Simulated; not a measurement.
# NaW2O6, PBE: a self-consistent calculation at fixed positions

Program: an electronic-structure code (development build), plane waves with its own PAW datasets. The cell is a crystal's, with a point defect. It was generated, and needn't be a real material.

## Input

Lengths are in Å, energies in eV and positions fractional. Keys for the starting density, mixing and convergence are left out.

```yaml
crystal:
  lattice:
    - [3.894444, -0.010942, -3.89765]
    - [-0.009897, 3.873221, 0.001045]
    - [3.888039, -0.008852, 3.891245]
  atoms:
    - { symbol: Na, position: [0.496645, 0.978776, 0.516196] }
    - { symbol: W, position: [0.0185, 0.491227, 0.507857] }
    - { symbol: W, position: [0.472001, 0.479203, 0.0397] }
    - { symbol: O, position: [0.239959, 0.481003, 0.273081] }
    - { symbol: O, position: [0.782175, 0.475252, 0.747365] }
    - { symbol: O, position: [0.23764, 0.512948, 0.731352] }
    - { symbol: O, position: [0.743595, 0.515473, 0.222897] }
    - { symbol: O, position: [0.99505, 0.020274, 0.503054] }
    - { symbol: O, position: [0.486307, 0.982375, 0.998726] }
kpoints:
  mp_grid: { grid: [3, 5, 3], shift: [0.5, 0.0, 0.0] }
magnetization:
  spin_polarized: false
scf:
  occupations: { method: fermi_dirac }
  lower_state_search: "off"
hamiltonian:
  pseudopotentials: { kind: paw }
  xc: pbe
basis:
  ecutwfc: 420
```

## Result

- Free energy: -25663.0375 eV per cell, -2851.4486 eV per atom (its zero depends on the PAW datasets)
- Energy extrapolated to zero smearing: -25662.9956 eV per cell
- Valence electrons: 73
- k-points at the start of the run: 23
- Spin: not polarised

Electrons near each atom are the smooth valence density's integral over a sphere (radii in Å: Na 1.40, W 1.40, O 0.95). The spheres may overlap, only waves up to 11 Å⁻¹ are summed, and the values aren't ionic charges.

| Atom | Electrons |
|---|---|
| Na 1 | 8.23 |
| W 2 | 14.17 |
| W 3 | 13.32 |
| O 4 | 6.00 |
| O 5 | 5.71 |
| O 6 | 5.89 |
| O 7 | 5.76 |
| O 8 | 5.82 |
| O 9 | 5.76 |

Long-wave Fourier components of the smooth valence density, as its integral over the cell times exp(-iG·r), in electrons:

| h k l | d, Å | Re | Im |
|---|---|---|---|
| 1 0 0 | 5.510 | -6.04 | -3.61 |
| 0 0 1 | 5.501 | -8.77 | -1.00 |
| 1 0 -1 | 3.894 | -20.3 | -2.11 |
| 1 0 1 | 3.891 | -20.9 | 4.53 |
| 0 1 0 | 3.873 | -20.7 | -1.28 |
| 1 -1 0 | 3.175 | -8.10 | 3.52 |
| 0 1 -1 | 3.172 | -5.76 | -2.35 |
| 1 1 0 | 3.163 | -8.19 | 0.23 |
| 0 1 1 | 3.162 | -5.91 | 1.99 |
| 2 0 0 | 2.755 | 10.7 | 2.10 |
| 1 -1 1 | 2.752 | 10.5 | -9.42 |
| 0 0 2 | 2.750 | 10.4 | -6.59 |
| 1 -1 -1 | 2.747 | 10.8 | 1.64 |
| 1 1 -1 | 2.745 | 9.79 | 2.04 |

This state isn't known to be the ground state.
